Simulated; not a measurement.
# O4I2Bi2Ba2, a composed functional: a self-consistent calculation at fixed positions

Program: an electronic-structure code (development build), plane waves with its own PAW datasets. The cell is strained, with displaced atoms. It was generated, and needn't be a real material.

## Input

Lengths are in Å, energies in eV and positions fractional. Keys for the starting density, mixing and convergence are left out.

```yaml
crystal:
  lattice:
    - [6.086097, 0.060861, 0.055968]
    - [2.972509, -7.007575, 0.092347]
    - [-0.053859, 0.053439, -5.987845]
  atoms:
    - { symbol: O, position: [0.266447, 0.983104, 0.973547] }
    - { symbol: O, position: [0.71146, 0.988093, 0.513741] }
    - { symbol: O, position: [0.738035, 0.987762, 0.952523] }
    - { symbol: O, position: [0.252239, 0.99574, 0.479261] }
    - { symbol: I, position: [0.718092, 0.49441, 0.738857] }
    - { symbol: I, position: [0.227803, 0.536178, 0.253696] }
    - { symbol: Bi, position: [0.04763, 0.901539, 0.767272] }
    - { symbol: Bi, position: [0.916753, 0.135737, 0.191959] }
    - { symbol: Ba, position: [0.394465, 0.211011, 0.717405] }
    - { symbol: Ba, position: [0.591583, 0.7955, 0.236959] }
kpoints:
  mp_grid: { grid: [3, 3, 3], shift: [0.5, 0.0, 0.5] }
magnetization:
  spin_polarized: false
scf:
  occupations: { method: fermi_dirac, width: 0.0594 }
  lower_state_search: "off"
hamiltonian:
  pseudopotentials: { kind: paw }
  xc: { exchange: { rpw86: 0.83, b88: 0.17 }, correlation: pbe }
basis:
  ecutwfc: 420
```

## Result

- Free energy: -54365.8288 eV per cell, -5436.5829 eV per atom (its zero depends on the PAW datasets)
- Energy extrapolated to zero smearing: -54365.8288 eV per cell
- Valence electrons: 108
- k-points at the start of the run: 14
- Spin: not polarised

Electrons near each atom are the smooth valence density's integral over a sphere (radii in Å: O 0.95, I 1.40, Bi 1.40, Ba 1.40). The spheres may overlap, only waves up to 11 Å⁻¹ are summed, and the values aren't ionic charges.

| Atom | Electrons |
|---|---|
| O 1 | 5.67 |
| O 2 | 5.59 |
| O 3 | 5.67 |
| O 4 | 5.56 |
| I 5 | 15.12 |
| I 6 | 15.12 |
| Bi 7 | 12.90 |
| Bi 8 | 12.54 |
| Ba 9 | 7.46 |
| Ba 10 | 7.44 |

Long-wave Fourier components of the smooth valence density, as the integral over the cell of the density times exp(-iG·r), in electrons:

| h k l | d, Å | Re | Im |
|---|---|---|---|
| 0 1 0 | 7.036 | 16.1 | 2.33 |
| 0 0 1 | 5.986 | 2.99 | 2.98 |
| 1 0 0 | 5.626 | 6.97 | 1.57 |
| 1 1 0 | 5.544 | 13.8 | -0.29 |
| 0 1 -1 | 4.601 | 3.26 | -3.97 |
| 0 1 1 | 4.519 | 4.85 | 3.56 |
| 1 0 -1 | 4.120 | 18.0 | 4.56 |
| 1 1 -1 | 4.117 | -4.52 | -3.27 |
| 1 0 1 | 4.080 | -7.63 | -0.97 |
| 1 1 1 | 4.020 | 15.5 | 0.79 |
| 1 -1 0 | 3.752 | 6.49 | 1.32 |
| 1 2 0 | 3.679 | 3.71 | -1.36 |
| 0 2 0 | 3.518 | 35.3 | -1.46 |
| 1 -1 1 | 3.184 | 41.0 | 13.0 |

This state isn't known to be the ground state.
